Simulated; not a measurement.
# Sb4Se4I4S, PBE: a self-consistent calculation at fixed positions

Program: an electronic-structure code (development build), plane waves with its own PAW datasets. The cell is a crystal's, with a point defect. It was generated, and needn't be a real material.

## Input

Lengths are in Å, energies in eV and positions fractional. Keys for the starting density, mixing and convergence are left out.

```yaml
crystal:
  lattice:
    - [8.914698, 0.024789, -0.043809]
    - [0.011762, 4.273629, 0.008947]
    - [-0.052442, 0.022572, 10.670762]
  atoms:
    - { symbol: Sb, position: [0.118118, 0.277448, 0.124774] }
    - { symbol: Sb, position: [0.374122, 0.769168, 0.630187] }
    - { symbol: Sb, position: [0.614503, 0.243432, 0.375953] }
    - { symbol: Sb, position: [0.883065, 0.730587, 0.861343] }
    - { symbol: Se, position: [0.84783, 0.266306, 0.052534] }
    - { symbol: Se, position: [0.669402, 0.741358, 0.542393] }
    - { symbol: Se, position: [0.328198, 0.22521, 0.460227] }
    - { symbol: Se, position: [0.160144, 0.760555, 0.957256] }
    - { symbol: I, position: [0.511619, 0.250196, 0.825453] }
    - { symbol: I, position: [0.000137, 0.767291, 0.329273] }
    - { symbol: I, position: [0.014133, 0.235326, 0.673543] }
    - { symbol: I, position: [0.481978, 0.742412, 0.180661] }
    - { symbol: S, position: [0.525835, 0.217873, 0.607044] }
kpoints:
  mp_grid: { grid: [2, 4, 2], shift: [0.0, 0.0, 0.5] }
magnetization:
  spin_polarized: false
scf:
  occupations: { method: fermi_dirac }
  lower_state_search: "off"
hamiltonian:
  pseudopotentials: { kind: paw }
  xc: pbe
basis:
  ecutwfc: 420
```

## Result

- Free energy: -78766.1886 eV per cell, -6058.9376 eV per atom (its zero depends on the PAW datasets)
- Energy extrapolated to zero smearing: -78766.1504 eV per cell
- Valence electrons: 198
- k-points at the start of the run: 8
- Spin: not polarised

Electrons near each atom are the smooth valence density's integral over a sphere (radii in Å: Sb 1.40, Se 1.40, I 1.40, S 1.32). The spheres may overlap, only waves up to 11 Å⁻¹ are summed, and the values aren't ionic charges.

| Atom | Electrons |
|---|---|
| Sb 1 | 12.91 |
| Sb 2 | 13.11 |
| Sb 3 | 12.92 |
| Sb 4 | 12.82 |
| Se 5 | 14.96 |
| Se 6 | 15.04 |
| Se 7 | 15.05 |
| Se 8 | 14.96 |
| I 9 | 15.18 |
| I 10 | 15.04 |
| I 11 | 15.04 |
| I 12 | 15.06 |
| S 13 | 5.82 |

Long-wave Fourier components of the smooth valence density, as its integral over the cell times exp(-iG·r), in electrons:

| h k l | d, Å | Re | Im |
|---|---|---|---|
| 0 0 1 | 10.670 | -6.32 | 3.81 |
| 1 0 0 | 8.914 | -2.57 | -2.51 |
| 1 0 -1 | 6.875 | 33.4 | 1.73 |
| 1 0 1 | 6.808 | 30.7 | -3.86 |
| 0 0 2 | 5.335 | 12.4 | -5.51 |
| 1 0 -2 | 4.598 | 9.84 | -3.00 |
| 1 0 2 | 4.558 | -8.51 | 1.55 |
| 2 0 0 | 4.457 | 34.8 | -2.17 |
| 0 1 0 | 4.274 | 2.12 | -3.41 |
| 2 0 -1 | 4.127 | 12.8 | 1.12 |
| 2 0 1 | 4.098 | -11.2 | 3.30 |
| 0 1 1 | 3.973 | -5.26 | 3.74 |
| 0 1 -1 | 3.961 | -8.61 | 0.34 |
| 1 1 0 | 3.862 | -0.97 | -0.84 |

This state isn't known to be the ground state.
